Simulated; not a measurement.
# N2Ag2O2C2, a composed functional: a self-consistent calculation at fixed positions

Program: an electronic-structure code (development build), plane waves with its own PAW datasets. The cell matches entry 2310529 of the Crystallography Open Database, at 0.979 times its volume per atom.

## Input

Lengths are in Å, energies in eV and positions fractional. Keys for the starting density, mixing and convergence are left out.

```yaml
crystal:
  lattice:
    - [5.434884, 0.0, 0.0]
    - [0.0, 6.327623, 0.0]
    - [0.0, 0.0, 3.39221]
  atoms:
    - { symbol: "N", position: [0.7865, 0.25, 0.2211] }
    - { symbol: "N", position: [0.2135, 0.75, 0.7789] }
    - { symbol: Ag, position: [0.0, 0.0, 0.0] }
    - { symbol: Ag, position: [0.0, 0.5, 0.0] }
    - { symbol: O, position: [0.3772, 0.25, 0.4415] }
    - { symbol: O, position: [0.6228, 0.75, 0.5585] }
    - { symbol: C, position: [0.5792, 0.25, 0.3259] }
    - { symbol: C, position: [0.4208, 0.75, 0.6741] }
kpoints:
  mp_grid: { grid: [4, 3, 5], shift: [0.5, 0.0, 0.5] }
magnetization:
  spin_polarized: false
scf:
  occupations: { method: fermi_dirac }
  lower_state_search: "off"
hamiltonian:
  pseudopotentials: { kind: paw }
  xc: { exchange: r2scan, correlation: pbesol }
basis:
  ecutwfc: 500
```

## Result

- Free energy: -17638.5422 eV per cell, -2204.8178 eV per atom (its zero depends on the PAW datasets)
- Energy extrapolated to zero smearing: -17638.5422 eV per cell
- Valence electrons: 68
- k-points at the start of the run: 20
- Spin: not polarised

Electrons near each atom are the smooth valence density's integral over a sphere (radii in Å: N 1.02, Ag 1.40, O 0.95, C 1.06). The spheres may overlap, only waves up to 11 Å⁻¹ are summed, and the values aren't ionic charges.

| Atom | Electrons |
|---|---|
| N 1 | 5.51 |
| N 2 | 5.51 |
| Ag 3 | 18.07 |
| Ag 4 | 18.07 |
| O 5 | 6.07 |
| O 6 | 6.07 |
| C 7 | 5.78 |
| C 8 | 5.78 |

Long-wave Fourier components of the smooth valence density, as its integral over the cell times exp(-iG·r), in electrons:

| h k l | d, Å | Re | Im |
|---|---|---|---|
| 1 0 0 | 5.435 | 21.7 | 0.00 |
| 1 1 0 | 4.123 | 3.51 | 0.00 |
| 1 -1 0 | 4.123 | -3.51 | 0.00 |
| 0 0 1 | 3.392 | 17.7 | 0.00 |
| 0 2 0 | 3.164 | 5.44 | 0.00 |
| 0 1 1 | 2.990 | -13.6 | 0.00 |
| 0 1 -1 | 2.990 | 13.6 | 0.00 |
| 1 0 1 | 2.878 | 38.1 | 0.00 |
| 1 0 -1 | 2.878 | 26.3 | 0.00 |
| 1 2 0 | 2.734 | 31.5 | 0.00 |
| 1 -2 0 | 2.734 | 31.5 | 0.00 |
| 2 0 0 | 2.717 | 19.8 | 0.00 |
| 1 1 1 | 2.619 | 9.01 | 0.00 |
| 1 1 -1 | 2.619 | 2.03 | 0.00 |

This state isn't known to be the ground state.
